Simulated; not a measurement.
# BAu2, r2SCAN: a self-consistent calculation at fixed positions

Program: an electronic-structure code (development build), plane waves with its own PAW datasets. The cell is a known structure type with other elements put in, at an estimated volume. It was generated, and needn't be a real material.

## Input

Lengths are in Å, energies in eV and positions fractional. Keys for the starting density, mixing and convergence are left out.

```yaml
crystal:
  lattice:
    - [3.973718, 0.0, 0.0]
    - [-1.986859, 3.441344, 0.0]
    - [0.0, 0.0, 3.407107]
  atoms:
    - { symbol: B, position: [0.0, 0.0, 0.0] }
    - { symbol: Au, position: [0.3333, 0.6667, 0.5] }
    - { symbol: Au, position: [0.6666, 0.3333, 0.5] }
kpoints:
  mp_grid: { grid: [5, 5, 5], shift: [0.0, 0.0, 0.5] }
magnetization:
  spin_polarized: false
scf:
  occupations: { method: gaussian, width: 0.0136 }
  lower_state_search: "off"
hamiltonian:
  pseudopotentials: { kind: paw }
  xc: r2scan
basis:
  ecutwfc: 500
```

## Result

- Free energy: -26476.4968 eV per cell, -8825.4989 eV per atom (its zero depends on the PAW datasets)
- Energy extrapolated to zero smearing: -26476.4966 eV per cell
- Valence electrons: 41
- k-points at the start of the run: 27
- Spin: not polarised

Electrons near each atom are the smooth valence density's integral over a sphere (radii in Å: B 1.15, Au 1.40). The spheres may overlap, only waves up to 11 Å⁻¹ are summed, and the values aren't ionic charges.

| Atom | Electrons |
|---|---|
| B 1 | 2.11 |
| Au 2 | 18.51 |
| Au 3 | 18.51 |

Long-wave Fourier components of the smooth valence density, as its integral over the cell times exp(-iG·r), in electrons:

| h k l | d, Å | Re | Im |
|---|---|---|---|
| 0 1 0 | 3.441 | -11.5 | 0.00 |
| 1 0 0 | 3.441 | -11.6 | 0.00 |
| 1 -1 0 | 3.441 | -11.6 | 0.00 |
| 0 0 1 | 3.407 | -24.3 | 0.00 |
| 0 1 1 | 2.421 | 10.1 | 0.00 |
| 0 1 -1 | 2.421 | 10.1 | 0.00 |
| 1 0 1 | 2.421 | 10.1 | 0.00 |
| 1 0 -1 | 2.421 | 10.1 | 0.00 |
| 1 -1 1 | 2.421 | 10.1 | 0.00 |
| 1 -1 -1 | 2.421 | 10.1 | 0.00 |
| 1 1 0 | 1.987 | 14.4 | 0.00 |
| 1 -2 0 | 1.987 | 14.4 | 0.00 |
| 2 -1 0 | 1.987 | 14.4 | 0.01 |
| 0 2 0 | 1.721 | -5.14 | 0.00 |

This state isn't known to be the ground state.
